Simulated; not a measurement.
# Pb2Cs2I4Br2, a composed functional: a self-consistent calculation at fixed positions

Program: an electronic-structure code (development build), plane waves with its own PAW datasets. The cell is a slab in vacuum. It was generated, and needn't be a real material.

## Input

Lengths are in Å, energies in eV and positions fractional. Keys for the starting density, mixing and convergence are left out.

```yaml
crystal:
  lattice:
    - [5.276181, 0.0, 0.0]
    - [0.181637, -15.887986, 0.0]
    - [0.0, 0.0, 20.55876846]
  atoms:
    - { symbol: Pb, position: [0.498975, 0.999869, 0.57884555] }
    - { symbol: Pb, position: [0.549686, 0.503889, 0.57976908] }
    - { symbol: Cs, position: [0.461407, 0.258107, 0.41344889] }
    - { symbol: Cs, position: [0.573209, 0.752851, 0.47470677] }
    - { symbol: I, position: [0.998222, 0.142058, 0.58655111] }
    - { symbol: I, position: [0.95859, 0.612941, 0.57889372] }
    - { symbol: I, position: [0.988732, 0.868305, 0.579482] }
    - { symbol: I, position: [0.038012, 0.346677, 0.58316395] }
    - { symbol: Br, position: [0.518368, 0.005898, 0.44084352] }
    - { symbol: Br, position: [0.474104, 0.503467, 0.44475154] }
kpoints:
  mp_grid: { grid: [4, 2, 1], shift: [0.0, 0.5, 0.0] }
magnetization:
  spin_polarized: false
scf:
  occupations: { method: methfessel_paxton, width: 0.0325 }
  lower_state_search: "off"
hamiltonian:
  pseudopotentials: { kind: paw }
  xc:
    exchange: { pbe: { weight: 1.0, kappa: 1.27, mu: 0.2708 } }
    correlation: pbe
efield:
  axis: 3
  dipole_correction: true
  amplitude: 0.197
basis:
  ecutwfc: 420
```

## Result

- Free energy: -71393.4485 eV per cell, -7139.3448 eV per atom (its zero depends on the PAW datasets)
- Energy extrapolated to zero smearing: -71393.4485 eV per cell
- Valence electrons: 128
- k-points at the start of the run: 4
- Spin: not polarised

Electrons near each atom are the smooth valence density's integral over a sphere (radii in Å: Pb 1.40, Cs 1.40, I 1.40, Br 1.40). The spheres may overlap, only waves up to 11 Å⁻¹ are summed, and the values aren't ionic charges.

| Atom | Electrons |
|---|---|
| Pb 1 | 11.77 |
| Pb 2 | 11.86 |
| Cs 3 | 6.66 |
| Cs 4 | 6.69 |
| I 5 | 15.06 |
| I 6 | 15.16 |
| I 7 | 15.11 |
| I 8 | 15.07 |
| Br 9 | 6.06 |
| Br 10 | 6.07 |

Long-wave Fourier components of the smooth valence density, as its integral over the cell times exp(-iG·r), in electrons:

| h k l | d, Å | Re | Im |
|---|---|---|---|
| 0 0 1 | 20.559 | -112 | 35.6 |
| 0 1 0 | 15.888 | -0.67 | -3.28 |
| 0 1 1 | 12.571 | 0.23 | 1.37 |
| 0 1 -1 | 12.571 | 1.23 | 1.34 |
| 0 0 2 | 10.279 | 68.8 | -59.2 |
| 0 1 2 | 8.630 | -0.07 | 3.48 |
| 0 1 -2 | 8.630 | -1.61 | 3.31 |
| 0 2 0 | 7.944 | 15.3 | -0.74 |
| 0 2 1 | 7.410 | -12.7 | 8.27 |
| 0 2 -1 | 7.410 | -14.4 | -7.22 |
| 0 0 3 | 6.853 | -15.1 | 63.9 |
| 0 1 3 | 6.293 | 0.16 | -8.84 |
| 0 1 -3 | 6.293 | 1.58 | -8.20 |
| 0 2 2 | 6.286 | 7.46 | -12.8 |

This state isn't known to be the ground state.
